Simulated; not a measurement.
# B6Cr3, PBE: a self-consistent calculation at fixed positions

Program: an electronic-structure code (development build), plane waves with its own PAW datasets. The cell is a known structure type with other elements put in, then strained and with its atoms displaced. It was generated, and needn't be a real material.

## Input

Lengths are in Å, energies in eV and positions fractional. Keys for the starting density, mixing and convergence are left out.

```yaml
crystal:
  lattice:
    - [1.865452, 3.259717, 0.002348]
    - [-1.881069, 3.268734, 0.002756]
    - [-0.000586, 0.004238, 5.425904]
  atoms:
    - { symbol: B, position: [0.157173, 0.176112, 0.004588] }
    - { symbol: B, position: [0.852495, 0.331188, 0.665817] }
    - { symbol: B, position: [0.644608, 0.205067, 0.336415] }
    - { symbol: B, position: [0.824727, 0.84121, 0.000623] }
    - { symbol: B, position: [0.18194, 0.65731, 0.669434] }
    - { symbol: B, position: [0.344402, 0.831628, 0.33755] }
    - { symbol: Cr, position: [0.515065, 0.484895, 0.994474] }
    - { symbol: Cr, position: [0.500334, 0.999981, 0.655581] }
    - { symbol: Cr, position: [0.034757, 0.476731, 0.326535] }
kpoints:
  mp_grid: { grid: [6, 6, 4], shift: [0.5, 0.0, 0.0] }
magnetization:
  spin_polarized: false
scf:
  occupations: { method: fermi_dirac }
  lower_state_search: "off"
hamiltonian:
  pseudopotentials: { kind: paw }
  xc: pbe
basis:
  ecutwfc: 420
```

## Result

- Free energy: -11066.3748 eV per cell, -1229.5972 eV per atom (its zero depends on the PAW datasets)
- Energy extrapolated to zero smearing: -11066.3039 eV per cell
- Valence electrons: 60
- k-points at the start of the run: 72
- Spin: not polarised

Electrons near each atom are the smooth valence density's integral over a sphere (radii in Å: B 1.15, Cr 1.40). The spheres may overlap, only waves up to 11 Å⁻¹ are summed, and the values aren't ionic charges.

| Atom | Electrons |
|---|---|
| B 1 | 3.19 |
| B 2 | 3.17 |
| B 3 | 3.25 |
| B 4 | 3.11 |
| B 5 | 3.16 |
| B 6 | 3.19 |
| Cr 7 | 14.89 |
| Cr 8 | 14.87 |
| Cr 9 | 14.95 |

Long-wave Fourier components of the smooth valence density, as its integral over the cell times exp(-iG·r), in electrons:

| h k l | d, Å | Re | Im |
|---|---|---|---|
| 0 0 1 | 5.426 | -0.34 | -0.29 |
| 1 1 0 | 3.264 | -8.47 | 0.49 |
| 0 1 0 | 3.256 | -8.73 | -2.76 |
| 1 0 0 | 3.243 | -8.85 | -1.37 |
| 1 1 1 | 2.799 | 16.3 | 0.58 |
| 1 1 -1 | 2.795 | 15.2 | -0.94 |
| 0 1 1 | 2.793 | -9.82 | 12.9 |
| 0 1 -1 | 2.791 | -7.26 | -13.4 |
| 1 0 1 | 2.784 | -8.30 | -11.3 |
| 1 0 -1 | 2.783 | -4.87 | 15.2 |
| 0 0 2 | 2.713 | 0.52 | -0.34 |
| 1 1 2 | 2.088 | 11.8 | 1.07 |
| 0 1 2 | 2.085 | -3.93 | -11.6 |
| 1 1 -2 | 2.085 | 12.6 | -1.60 |

This state isn't known to be the ground state.
